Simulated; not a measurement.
# Ga2CdSe4, r2SCAN: a self-consistent calculation at fixed positions

Program: an electronic-structure code (development build), plane waves with its own PAW datasets. The cell is a known structure type with other elements put in, at an estimated volume. It was generated, and needn't be a real material.

## Input

Lengths are in Å, energies in eV and positions fractional. Keys for the starting density, mixing and convergence are left out.

```yaml
crystal:
  lattice:
    - [0.0, 5.818586, 0.0]
    - [5.818586, 0.0, 0.0]
    - [2.909293, 2.909293, -5.256136]
  atoms:
    - { symbol: Ga, position: [0.5, 0.5, 0.0] }
    - { symbol: Ga, position: [0.75, 0.25, 0.5] }
    - { symbol: Cd, position: [0.0, 0.0, 0.0] }
    - { symbol: Se, position: [0.4, 0.41, 0.72] }
    - { symbol: Se, position: [0.59, 0.12, 0.28] }
    - { symbol: Se, position: [0.88, 0.87, 0.72] }
    - { symbol: Se, position: [0.13, 0.6, 0.28] }
kpoints:
  mp_grid: { grid: [4, 4, 4], shift: [0.0, 0.0, 0.0] }
magnetization:
  spin_polarized: false
scf:
  occupations: { method: fermi_dirac }
  lower_state_search: "off"
hamiltonian:
  pseudopotentials: { kind: paw }
  xc: r2scan
basis:
  ecutwfc: 500
```

## Result

- Free energy: -37766.4385 eV per cell, -5395.2055 eV per atom (its zero depends on the PAW datasets)
- Energy extrapolated to zero smearing: -37766.4385 eV per cell
- Valence electrons: 110
- k-points at the start of the run: 14
- Spin: not polarised

Electrons near each atom are the smooth valence density's integral over a sphere (radii in Å: Ga 1.40, Cd 1.40, Se 1.40). The spheres may overlap, only waves up to 11 Å⁻¹ are summed, and the values aren't ionic charges.

| Atom | Electrons |
|---|---|
| Ga 1 | 12.10 |
| Ga 2 | 12.15 |
| Cd 3 | 18.75 |
| Se 4 | 15.12 |
| Se 5 | 15.12 |
| Se 6 | 15.12 |
| Se 7 | 15.12 |

Long-wave Fourier components of the smooth valence density, as its integral over the cell times exp(-iG·r), in electrons:

| h k l | d, Å | Re | Im |
|---|---|---|---|
| 0 0 1 | 5.256 | 6.75 | 0.00 |
| 0 1 0 | 5.091 | 2.65 | -9.72 |
| 0 1 1 | 5.091 | 2.65 | 9.72 |
| 1 0 0 | 5.091 | 2.65 | 9.72 |
| 1 0 1 | 5.091 | 2.65 | -9.72 |
| 1 1 1 | 4.114 | 16.2 | 0.00 |
| 1 -1 0 | 4.114 | 16.2 | 0.00 |
| 1 1 0 | 3.240 | 32.8 | 44.6 |
| 1 1 2 | 3.240 | 32.8 | -44.6 |
| 1 -1 1 | 3.240 | 32.8 | 44.6 |
| 1 -1 -1 | 3.240 | 32.8 | -44.6 |
| 0 1 2 | 3.002 | 8.06 | -9.54 |
| 0 1 -1 | 3.002 | 8.06 | 9.54 |
| 1 0 2 | 3.002 | 8.06 | 9.54 |

This state isn't known to be the ground state.
